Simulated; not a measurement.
# Mn2Sb2, r2SCAN: a self-consistent calculation at fixed positions

Program: an electronic-structure code (development build), plane waves with its own PAW datasets. The cell is a known structure type with other elements put in, at an estimated volume. It was generated, and needn't be a real material.

## Input

Lengths are in Å, energies in eV and positions fractional. Keys for the starting density, mixing and convergence are left out.

```yaml
crystal:
  lattice:
    - [5.59488175, 2.79744088, 2.79744088]
    - [2.79744088, 5.59488175, 2.79744088]
    - [2.79744088, 2.79744088, 5.59488175]
  atoms:
    - { symbol: Mn, position: [0.0, 0.0, 0.0], spin: 4.0 }
    - { symbol: Mn, position: [0.5, 0.5, 0.5], spin: 4.0 }
    - { symbol: Sb, position: [0.25, 0.25, 0.25] }
    - { symbol: Sb, position: [0.75, 0.75, 0.75] }
kpoints:
  mp_grid: { grid: [5, 5, 5], shift: [0.0, 0.0, 0.0] }
magnetization:
  spin_polarized: true
scf:
  occupations: { method: fermi_dirac }
hamiltonian:
  pseudopotentials: { kind: paw }
  xc: r2scan
basis:
  ecutwfc: 500
```

## Result

- Free energy: -20806.8625 eV per cell, -5201.7156 eV per atom (its zero depends on the PAW datasets)
- Energy extrapolated to zero smearing: -20806.8407 eV per cell
- Valence electrons: 60
- k-points at the start of the run: 19
- Spin: collinear
- Total spin moment of the cell: about 8.0 μB

Electrons near each atom are the smooth valence density's integral over a sphere (radii in Å: Mn 1.40, Sb 1.40). The spheres may overlap, only waves up to 11 Å⁻¹ are summed, and the values aren't ionic charges. The spin moments are the program's own, from other spheres that don't overlap.

| Atom | Electrons | Spin moment, μB |
|---|---|---|
| Mn 1 | 14.06 | 4.10 |
| Mn 2 | 14.06 | 4.10 |
| Sb 3 | 13.24 | -0.18 |
| Sb 4 | 13.24 | -0.18 |

Long-wave Fourier components of the smooth valence density, as its integral over the cell times exp(-iG·r), in electrons:

| h k l | d, Å | Re | Im |
|---|---|---|---|
| 2 2 2 | 3.230 | 2.65 | 0.00 |
| 0 1 1 | 3.230 | 2.65 | 0.00 |
| 1 0 1 | 3.230 | 2.65 | 0.00 |
| 1 1 0 | 3.230 | 2.65 | 0.00 |
| 1 1 2 | 2.797 | 36.4 | 0.00 |
| 1 2 1 | 2.797 | 36.4 | 0.00 |
| 2 1 1 | 2.797 | 36.4 | 0.00 |
| 3 2 3 | 1.978 | 26.4 | 0.00 |
| 3 3 2 | 1.978 | 26.4 | 0.00 |
| 2 3 3 | 1.978 | 26.4 | 0.00 |
| 1 0 -1 | 1.978 | 26.4 | 0.00 |
| 1 -1 0 | 1.978 | 26.4 | 0.00 |
| 0 1 -1 | 1.978 | 26.4 | 0.00 |
| 4 3 3 | 1.687 | 3.17 | 0.00 |

This state isn't known to be the ground state.
